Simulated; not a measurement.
# Co3TbGa2, PBE: a self-consistent calculation at fixed positions

Program: an electronic-structure code (development build), plane waves with its own PAW datasets. The cell matches entry 1524349 of the Crystallography Open Database, at 0.979 times its volume per atom.

## Input

Lengths are in Å, energies in eV and positions fractional. Keys for the starting density, mixing and convergence are left out.

```yaml
crystal:
  lattice:
    - [8.74924829, 0.0, 0.0]
    - [-4.37462415, 7.57706942, 0.0]
    - [0.0, 0.0, 4.03360897]
  atoms:
    - { symbol: Co, position: [0.5, 0.0, 0.5], spin: 3.0 }
    - { symbol: Co, position: [0.5, 0.5, 0.5], spin: 3.0 }
    - { symbol: Co, position: [0.0, 0.5, 0.5], spin: 3.0 }
    - { symbol: Tb, position: [0.0, 0.0, 0.0], spin: 6.0 }
    - { symbol: Ga, position: [0.3333, 0.6667, 0.0] }
    - { symbol: Ga, position: [0.6666, 0.3333, 0.0] }
kpoints:
  mp_grid: { grid: [3, 3, 5], shift: [0.0, 0.0, 0.0] }
magnetization:
  spin_polarized: true
scf:
  occupations: { method: fermi_dirac }
hamiltonian:
  pseudopotentials: { kind: paw }
  xc: pbe
basis:
  ecutwfc: 420
```

## Result

- Free energy: -32876.2573 eV per cell, -5479.3762 eV per atom (its zero depends on the PAW datasets)
- Energy extrapolated to zero smearing: -32876.0528 eV per cell
- Valence electrons: 96
- k-points at the start of the run: 23 (the crystal's symmetry wasn't imposed)
- Spin: collinear
- Total spin moment of the cell: about -0.7 μB

Electrons near each atom are the smooth valence density's integral over a sphere (radii in Å: Co 1.39, Tb 1.40, Ga 1.40). The spheres may overlap, only waves up to 11 Å⁻¹ are summed, and the values aren't ionic charges. The spin moments are the program's own, from other spheres that don't overlap.

| Atom | Electrons | Spin moment, μB |
|---|---|---|
| Co 1 | 15.75 | -2.20 |
| Co 2 | 15.75 | -2.20 |
| Co 3 | 15.75 | -2.20 |
| Tb 4 | 16.60 | 5.49 |
| Ga 5 | 11.53 | 0.06 |
| Ga 6 | 11.53 | 0.06 |

Long-wave Fourier components of the smooth valence density, as its integral over the cell times exp(-iG·r), in electrons:

| h k l | d, Å | Re | Im |
|---|---|---|---|
| 1 -1 0 | 7.577 | -11.2 | 0.00 |
| 1 0 0 | 7.577 | -11.2 | 0.00 |
| 0 1 0 | 7.577 | -11.2 | 0.00 |
| 2 -1 0 | 4.375 | 21.2 | 0.01 |
| 1 -2 0 | 4.375 | 21.2 | 0.01 |
| 1 1 0 | 4.375 | 21.2 | 0.01 |
| 0 0 1 | 4.034 | -8.03 | 0.00 |
| 2 -2 0 | 3.788 | 44.8 | -0.01 |
| 2 0 0 | 3.788 | 44.8 | -0.01 |
| 0 2 0 | 3.788 | 44.8 | 0.00 |
| 1 -1 1 | 3.561 | 16.5 | 0.00 |
| 1 -1 -1 | 3.561 | 16.5 | 0.00 |
| 1 0 1 | 3.561 | 16.5 | 0.00 |
| 1 0 -1 | 3.561 | 16.5 | 0.00 |

This state isn't known to be the ground state. An open f shell has many self-consistent states, and a run often ends in a higher one.
